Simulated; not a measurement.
# CeNd5, r2SCAN: a self-consistent calculation at fixed positions

Program: an electronic-structure code (development build), plane waves with its own PAW datasets. The cell is a known structure type with other elements put in, at an estimated volume. It was generated, and needn't be a real material.

## Input

Lengths are in Å, energies in eV and positions fractional. Keys for the starting density, mixing and convergence are left out.

```yaml
crystal:
  lattice:
    - [6.326151, 0.0, 0.0]
    - [-3.163076, 5.47861, 0.0]
    - [0.0, 0.0, 5.178653]
  atoms:
    - { symbol: Ce, position: [0.0, 0.0, 0.0] }
    - { symbol: Nd, position: [0.3333, 0.6667, 0.0] }
    - { symbol: Nd, position: [0.6666, 0.3333, 0.0] }
    - { symbol: Nd, position: [0.5, 0.0, 0.5] }
    - { symbol: Nd, position: [0.5, 0.5, 0.5] }
    - { symbol: Nd, position: [0.0, 0.5, 0.5] }
kpoints:
  mp_grid: { grid: [4, 4, 4], shift: [0.0, 0.0, 0.0] }
magnetization:
  spin_polarized: false
scf:
  occupations: { method: gaussian, width: 0.0466 }
hamiltonian:
  pseudopotentials: { kind: paw }
  xc: r2scan
basis:
  ecutwfc: 500
```

## Result

- Free energy: -43300.1301 eV per cell, -7216.6884 eV per atom (its zero depends on the PAW datasets)
- Energy extrapolated to zero smearing: -43300.1028 eV per cell
- Valence electrons: 82
- k-points at the start of the run: 36 (the crystal's symmetry wasn't imposed)
- Spin: not polarised

Electrons near each atom are the smooth valence density's integral over a sphere (radii in Å: Ce 1.40, Nd 1.40). The spheres may overlap, only waves up to 11 Å⁻¹ are summed, and the values aren't ionic charges.

| Atom | Electrons |
|---|---|
| Ce 1 | 9.22 |
| Nd 2 | 11.79 |
| Nd 3 | 11.79 |
| Nd 4 | 11.82 |
| Nd 5 | 11.82 |
| Nd 6 | 11.82 |

Long-wave Fourier components of the smooth valence density, as its integral over the cell times exp(-iG·r), in electrons:

| h k l | d, Å | Re | Im |
|---|---|---|---|
| 0 1 0 | 5.479 | -13.0 | 0.00 |
| 1 -1 0 | 5.479 | -13.0 | 0.00 |
| 1 0 0 | 5.479 | -13.0 | 0.00 |
| 0 0 1 | 5.179 | -2.19 | 0.00 |
| 0 1 1 | 3.763 | 6.24 | 0.00 |
| 0 1 -1 | 3.763 | 6.24 | 0.00 |
| 1 -1 1 | 3.763 | 6.26 | 0.00 |
| 1 -1 -1 | 3.763 | 6.24 | 0.00 |
| 1 0 1 | 3.763 | 6.25 | 0.00 |
| 1 0 -1 | 3.763 | 6.24 | 0.00 |
| 1 -2 0 | 3.163 | 12.0 | 0.00 |
| 1 1 0 | 3.163 | 12.0 | 0.00 |
| 2 -1 0 | 3.163 | 12.0 | 0.01 |
| 0 2 0 | 2.739 | 15.1 | 0.00 |

This state isn't known to be the ground state.
